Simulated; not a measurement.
# Sm2S4Rb2, r2SCAN: a self-consistent calculation at fixed positions

Program: an electronic-structure code (development build), plane waves with its own PAW datasets. The cell is strained, with displaced atoms. It was generated, and needn't be a real material.

## Input

Lengths are in Å, energies in eV and positions fractional. Keys for the starting density, mixing and convergence are left out.

```yaml
crystal:
  lattice:
    - [6.2694, 3.659956, 0.005928]
    - [-2.101012, 3.679376, -0.032523]
    - [0.040997, -2.498379, 7.995316]
  atoms:
    - { symbol: Sm, position: [0.25469, 0.851118, 0.511292] }
    - { symbol: Sm, position: [0.777366, 0.298877, 0.526647] }
    - { symbol: S, position: [0.109619, 0.352009, 0.671581] }
    - { symbol: S, position: [0.652159, 0.859544, 0.714243] }
    - { symbol: S, position: [0.40035, 0.163121, 0.300769] }
    - { symbol: S, position: [0.905125, 0.581599, 0.295661] }
    - { symbol: Rb, position: [0.011846, 0.034196, 0.016721] }
    - { symbol: Rb, position: [0.46801, 0.50569, 0.999116] }
kpoints:
  mp_grid: { grid: [3, 5, 3], shift: [0.5, 0.0, 0.5] }
magnetization:
  spin_polarized: false
scf:
  occupations: { method: gaussian, width: 0.0292 }
  lower_state_search: standard
hamiltonian:
  pseudopotentials: { kind: paw }
  xc: r2scan
basis:
  ecutwfc: 500
```

## Result

- Free energy: -26699.9689 eV per cell, -3337.4961 eV per atom (its zero depends on the PAW datasets)
- Energy extrapolated to zero smearing: -26699.9646 eV per cell
- Valence electrons: 74
- k-points at the start of the run: 23
- Spin: not polarised

Electrons near each atom are the smooth valence density's integral over a sphere (radii in Å: Sm 1.40, S 1.32, Rb 1.40). The spheres may overlap, only waves up to 11 Å⁻¹ are summed, and the values aren't ionic charges.

| Atom | Electrons |
|---|---|
| Sm 1 | 13.61 |
| Sm 2 | 13.63 |
| S 3 | 5.51 |
| S 4 | 5.32 |
| S 5 | 5.28 |
| S 6 | 5.29 |
| Rb 7 | 7.48 |
| Rb 8 | 7.46 |

Long-wave Fourier components of the smooth valence density, as its integral over the cell times exp(-iG·r), in electrons:

| h k l | d, Å | Re | Im |
|---|---|---|---|
| 0 0 1 | 7.979 | -19.9 | 2.22 |
| 1 0 0 | 7.179 | 3.22 | -1.35 |
| 1 0 -1 | 5.780 | -0.23 | -0.87 |
| 1 0 1 | 4.982 | -5.08 | -0.73 |
| 0 1 -1 | 4.110 | -1.89 | 0.78 |
| 0 1 0 | 4.079 | 1.82 | -4.21 |
| 0 0 2 | 3.990 | 19.6 | -6.69 |
| 1 0 -2 | 3.730 | 0.22 | -0.20 |
| 1 1 -1 | 3.639 | -4.82 | 8.67 |
| 1 -1 0 | 3.595 | -8.24 | -4.92 |
| 2 0 0 | 3.590 | -7.75 | 5.01 |
| 1 1 0 | 3.500 | 12.9 | -10.8 |
| 1 -1 1 | 3.499 | 15.8 | 7.95 |
| 2 0 -1 | 3.472 | 16.1 | 3.18 |

This state isn't known to be the ground state.
